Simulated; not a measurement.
# Sr2O2FCo, r2SCAN: a self-consistent calculation at fixed positions

Program: an electronic-structure code (development build), plane waves with its own PAW datasets. The cell is a crystal's, with a point defect. It was generated, and needn't be a real material.

## Input

Lengths are in Å, energies in eV and positions fractional. Keys for the starting density, mixing and convergence are left out.

```yaml
crystal:
  lattice:
    - [2.39923, 2.289064, 0.00572]
    - [2.626879, -2.51126, 0.022865]
    - [1.526466, -0.03287, -10.884322]
  atoms:
    - { symbol: Sr, position: [0.354332, 0.383594, 0.727322] }
    - { symbol: Sr, position: [0.649172, 0.590397, 0.2612] }
    - { symbol: O, position: [0.013888, 0.014425, 0.653375] }
    - { symbol: F, position: [0.003508, 0.021152, 0.355017] }
    - { symbol: Co, position: [0.959013, 0.936063, 0.502008] }
    - { symbol: O, position: [0.498985, 0.580151, 0.488011] }
kpoints:
  mp_grid: { grid: [6, 5, 2], shift: [0.5, 0.0, 0.5] }
magnetization:
  spin_polarized: false
scf:
  occupations: { method: gaussian, width: 0.013 }
  lower_state_search: "off"
hamiltonian:
  pseudopotentials: { kind: paw }
  xc: r2scan
basis:
  ecutwfc: 500
```

## Result

- Free energy: -14189.0036 eV per cell, -2364.8339 eV per atom (its zero depends on the PAW datasets)
- Energy extrapolated to zero smearing: -14189.0035 eV per cell
- Valence electrons: 56
- k-points at the start of the run: 30
- Spin: not polarised

Electrons near each atom are the smooth valence density's integral over a sphere (radii in Å: Sr 1.40, O 0.95, F 0.96, Co 1.39). The spheres may overlap, only waves up to 11 Å⁻¹ are summed, and the values aren't ionic charges.

| Atom | Electrons |
|---|---|
| Sr 1 | 8.26 |
| Sr 2 | 8.07 |
| O 3 | 5.81 |
| F 4 | 6.94 |
| Co 5 | 18.10 |
| O 6 | 5.57 |

Long-wave Fourier components of the smooth valence density, as its integral over the cell times exp(-iG·r), in electrons:

| h k l | d, Å | Re | Im |
|---|---|---|---|
| 0 0 1 | 10.893 | -32.0 | -0.83 |
| 0 0 2 | 5.446 | 2.88 | 0.22 |
| 0 0 3 | 3.631 | -4.37 | -1.58 |
| 0 1 0 | 3.615 | 10.1 | 5.74 |
| 0 1 1 | 3.530 | -7.00 | -6.11 |
| 0 1 -1 | 3.340 | -19.3 | -6.97 |
| 1 0 0 | 3.298 | 12.2 | 2.77 |
| 1 0 1 | 3.241 | -5.08 | -2.87 |
| 0 1 2 | 3.149 | 11.0 | 8.61 |
| 1 0 -1 | 3.078 | -20.8 | -2.50 |
| 1 0 2 | 2.945 | 8.18 | 3.61 |
| 0 1 -2 | 2.891 | 12.5 | 7.23 |
| 0 0 4 | 2.723 | 15.7 | 2.05 |
| 1 0 -2 | 2.712 | 10.9 | 2.59 |

This state isn't known to be the ground state.
